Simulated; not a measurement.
# Ga2Cd2F4, r2SCAN: a self-consistent calculation at fixed positions

Program: an electronic-structure code (development build), plane waves with its own PAW datasets. The cell is a known structure type with other elements put in, at an estimated volume. It was generated, and needn't be a real material.

## Input

Lengths are in Å, energies in eV and positions fractional. Keys for the starting density, mixing and convergence are left out.

```yaml
crystal:
  lattice:
    - [0.0, 5.379344, 0.0]
    - [5.379344, 0.0, 0.0]
    - [2.689672, 2.689672, -5.046065]
  atoms:
    - { symbol: Ga, position: [0.5, 0.5, 0.0] }
    - { symbol: Ga, position: [0.25, 0.75, 0.5] }
    - { symbol: Cd, position: [0.0, 0.0, 0.0] }
    - { symbol: Cd, position: [0.75, 0.25, 0.5] }
    - { symbol: F, position: [0.375, 0.4089, 0.75] }
    - { symbol: F, position: [0.5911, 0.125, 0.25] }
    - { symbol: F, position: [0.875, 0.8411, 0.75] }
    - { symbol: F, position: [0.1589, 0.625, 0.25] }
kpoints:
  mp_grid: { grid: [4, 4, 4], shift: [0.0, 0.0, 0.0] }
magnetization:
  spin_polarized: false
scf:
  occupations: { method: fermi_dirac }
  lower_state_search: "off"
hamiltonian:
  pseudopotentials: { kind: paw }
  xc: r2scan
basis:
  ecutwfc: 500
```

## Result

- Free energy: -27354.3306 eV per cell, -3419.2913 eV per atom (its zero depends on the PAW datasets)
- Energy extrapolated to zero smearing: -27354.3063 eV per cell
- Valence electrons: 94
- k-points at the start of the run: 13
- Spin: not polarised

Electrons near each atom are the smooth valence density's integral over a sphere (radii in Å: Ga 1.40, Cd 1.40, F 0.96). The spheres may overlap, only waves up to 11 Å⁻¹ are summed, and the values aren't ionic charges.

| Atom | Electrons |
|---|---|
| Ga 1 | 11.78 |
| Ga 2 | 11.78 |
| Cd 3 | 18.52 |
| Cd 4 | 18.52 |
| F 5 | 6.71 |
| F 6 | 6.71 |
| F 7 | 6.71 |
| F 8 | 6.71 |

Long-wave Fourier components of the smooth valence density, as its integral over the cell times exp(-iG·r), in electrons:

| h k l | d, Å | Re | Im |
|---|---|---|---|
| 0 1 0 | 4.747 | 3.90 | -3.90 |
| 0 1 1 | 4.747 | 3.90 | 3.90 |
| 1 0 0 | 4.747 | 3.90 | 3.90 |
| 1 0 1 | 4.747 | 3.90 | -3.90 |
| 1 1 0 | 3.038 | 45.3 | 21.6 |
| 1 1 2 | 3.038 | 45.3 | -21.6 |
| 1 -1 1 | 3.038 | 45.3 | 21.6 |
| 1 -1 -1 | 3.038 | 45.3 | -21.6 |
| 0 1 2 | 2.852 | 5.78 | -5.78 |
| 0 1 -1 | 2.852 | 5.78 | 5.78 |
| 1 0 2 | 2.852 | 5.78 | 5.78 |
| 1 0 -1 | 2.852 | 5.78 | -5.78 |
| 0 2 1 | 2.690 | 22.3 | 0.00 |
| 2 0 1 | 2.690 | 22.3 | 0.00 |

This state isn't known to be the ground state.
